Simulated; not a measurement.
# TeEr, a composed functional: a self-consistent calculation at fixed positions

Program: an electronic-structure code (development build), plane waves with its own PAW datasets. The cell is a known structure type with other elements put in, then strained and with its atoms displaced. It was generated, and needn't be a real material.

## Input

Lengths are in Å, energies in eV and positions fractional. Keys for the starting density, mixing and convergence are left out.

```yaml
crystal:
  lattice:
    - [3.640932, 0.008896, 0.036099]
    - [0.008896, 3.735941, 0.025397]
    - [0.036099, 0.025397, 3.563719]
  atoms:
    - { symbol: Te, position: [0.498472, 0.492597, 0.507772] }
    - { symbol: Er, position: [0.001886, 0.011948, 0.989355] }
kpoints:
  mp_grid: { grid: [5, 5, 5], shift: [0.5, 0.0, 0.0] }
magnetization:
  spin_polarized: false
scf:
  occupations: { method: fermi_dirac, width: 0.0682 }
  lower_state_search: "off"
hamiltonian:
  pseudopotentials: { kind: paw }
  xc: { exchange: b88, correlation: pbe }
basis:
  ecutwfc: 420
```

## Result

- Free energy: -19121.9082 eV per cell, -9560.9541 eV per atom (its zero depends on the PAW datasets)
- Energy extrapolated to zero smearing: -19121.7533 eV per cell
- Valence electrons: 38
- k-points at the start of the run: 63
- Spin: not polarised

Electrons near each atom are the smooth valence density's integral over a sphere (radii in Å: Te 1.40, Er 1.40). The spheres may overlap, only waves up to 11 Å⁻¹ are summed, and the values aren't ionic charges.

| Atom | Electrons |
|---|---|
| Te 1 | 14.34 |
| Er 2 | 20.10 |

Long-wave Fourier components of the smooth valence density, as its integral over the cell times exp(-iG·r), in electrons:

| h k l | d, Å | Re | Im |
|---|---|---|---|
| 0 1 0 | 3.736 | 5.27 | -1.77 |
| 1 0 0 | 3.640 | 5.29 | -0.30 |
| 0 0 1 | 3.563 | 5.25 | 1.62 |
| 1 1 0 | 2.613 | 21.4 | -0.69 |
| 1 -1 0 | 2.601 | 21.4 | 0.53 |
| 0 1 1 | 2.596 | 21.4 | -0.13 |
| 1 0 1 | 2.572 | 21.2 | 0.40 |
| 0 1 -1 | 2.561 | 20.9 | -1.08 |
| 1 0 -1 | 2.521 | 20.8 | -0.55 |
| 1 1 1 | 2.132 | 4.62 | -0.27 |
| 1 -1 1 | 2.106 | 4.53 | 1.96 |
| 1 -1 -1 | 2.096 | 4.59 | -0.12 |
| 1 1 -1 | 2.083 | 4.48 | -2.30 |
| 0 2 0 | 1.868 | 14.7 | -0.91 |

This state isn't known to be the ground state.
